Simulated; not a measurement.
# BP, BLYP: a self-consistent calculation at fixed positions

Program: an electronic-structure code (development build), plane waves with its own PAW datasets. The cell matches entry 1541726 of the Crystallography Open Database, at 1.006 times its volume per atom.

## Input

Lengths are in Å, energies in eV and positions fractional. Keys for the starting density, mixing and convergence are left out.

```yaml
crystal:
  lattice:
    - [0.0, 2.279656, 2.279656]
    - [2.279656, 0.0, 2.279656]
    - [2.279656, 2.279656, 0.0]
  atoms:
    - { symbol: B, position: [0.0, 0.0, 0.0] }
    - { symbol: P, position: [0.25, 0.25, 0.25] }
kpoints:
  mp_grid: { grid: [7, 7, 7], shift: [0.0, 0.0, 0.0] }
magnetization:
  spin_polarized: false
scf:
  occupations: { method: fermi_dirac, width: 0.0154 }
  lower_state_search: "off"
hamiltonian:
  pseudopotentials: { kind: paw }
  xc: blyp
basis:
  ecutwfc: 420
```

## Result

- Free energy: -916.8066 eV per cell, -458.4033 eV per atom (its zero depends on the PAW datasets)
- Energy extrapolated to zero smearing: -916.8066 eV per cell
- Valence electrons: 8
- k-points at the start of the run: 20
- Spin: not polarised

Electrons near each atom are the smooth valence density's integral over a sphere (radii in Å: B 1.15, P 1.39). The spheres may overlap, only waves up to 11 Å⁻¹ are summed, and the values aren't ionic charges.

| Atom | Electrons |
|---|---|
| B 1 | 3.28 |
| P 2 | 5.19 |

Long-wave Fourier components of the smooth valence density, as its integral over the cell times exp(-iG·r), in electrons:

| h k l | d, Å | Re | Im |
|---|---|---|---|
| 0 1 0 | 2.632 | 1.22 | -1.33 |
| 1 0 0 | 2.632 | 1.22 | -1.33 |
| 1 1 1 | 2.632 | 1.22 | 1.33 |
| 0 0 1 | 2.632 | 1.22 | -1.33 |
| 0 1 1 | 2.280 | 0.03 | 0.00 |
| 1 0 1 | 2.280 | 0.03 | 0.00 |
| 1 1 0 | 2.280 | 0.03 | 0.00 |
| 1 -1 0 | 1.612 | 0.04 | 0.00 |
| 1 2 1 | 1.612 | 0.04 | 0.00 |
| 2 1 1 | 1.612 | 0.04 | 0.00 |
| 0 1 -1 | 1.612 | 0.04 | 0.00 |
| 1 0 -1 | 1.612 | 0.04 | 0.00 |
| 1 1 2 | 1.612 | 0.04 | 0.00 |
| 1 2 0 | 1.375 | -0.09 | -0.28 |

This state isn't known to be the ground state.
